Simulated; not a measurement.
# S2BaB2, BLYP: a self-consistent calculation at fixed positions

Program: an electronic-structure code (development build), plane waves with its own PAW datasets. The cell is a known structure type with other elements put in, then strained and with its atoms displaced. It was generated, and needn't be a real material.

## Input

Lengths are in Å, energies in eV and positions fractional. Keys for the starting density, mixing and convergence are left out.

```yaml
crystal:
  lattice:
    - [-0.016017, 4.217848, -0.00191]
    - [4.18948, -0.016017, -0.018025]
    - [2.112629, 2.10366, -6.016822]
  atoms:
    - { symbol: S, position: [0.767593, 0.271553, 0.490248] }
    - { symbol: S, position: [0.249871, 0.753063, 0.508122] }
    - { symbol: Ba, position: [0.985751, 0.997397, 0.99447] }
    - { symbol: B, position: [0.313462, 0.308058, 0.370689] }
    - { symbol: B, position: [0.689689, 0.687924, 0.621826] }
kpoints:
  mp_grid: { grid: [5, 5, 3], shift: [0.0, 0.0, 0.5] }
magnetization:
  spin_polarized: false
scf:
  occupations: { method: fermi_dirac }
  lower_state_search: "off"
hamiltonian:
  pseudopotentials: { kind: paw }
  xc: blyp
basis:
  ecutwfc: 420
```

## Result

- Free energy: -8092.2423 eV per cell, -1618.4485 eV per atom (its zero depends on the PAW datasets)
- Energy extrapolated to zero smearing: -8092.2180 eV per cell
- Valence electrons: 28
- k-points at the start of the run: 38
- Spin: not polarised

Electrons near each atom are the smooth valence density's integral over a sphere (radii in Å: S 1.32, Ba 1.40, B 1.15). The spheres may overlap, only waves up to 11 Å⁻¹ are summed, and the values aren't ionic charges.

| Atom | Electrons |
|---|---|
| S 1 | 5.40 |
| S 2 | 5.40 |
| Ba 3 | 7.30 |
| B 4 | 2.44 |
| B 5 | 2.46 |

Long-wave Fourier components of the smooth valence density, as its integral over the cell times exp(-iG·r), in electrons:

| h k l | d, Å | Re | Im |
|---|---|---|---|
| 0 0 1 | 6.007 | -5.97 | 0.12 |
| 1 0 1 | 3.981 | 3.42 | 0.63 |
| 1 0 0 | 3.978 | 3.87 | 0.47 |
| 0 1 1 | 3.966 | 3.41 | 0.22 |
| 0 1 0 | 3.945 | 3.06 | 0.11 |
| 0 0 2 | 3.003 | 8.21 | 0.28 |
| 1 -1 0 | 2.984 | 0.91 | 0.06 |
| 1 1 1 | 2.961 | 0.92 | 1.21 |
| 0 1 2 | 2.907 | 5.75 | 0.37 |
| 1 0 2 | 2.905 | 5.16 | 0.59 |
| 1 0 -1 | 2.903 | 4.90 | 0.11 |
| 0 1 -1 | 2.882 | 5.92 | -0.16 |
| 1 -1 -1 | 2.678 | 5.63 | 0.24 |
| 1 -1 1 | 2.666 | 5.51 | 0.40 |

This state isn't known to be the ground state.
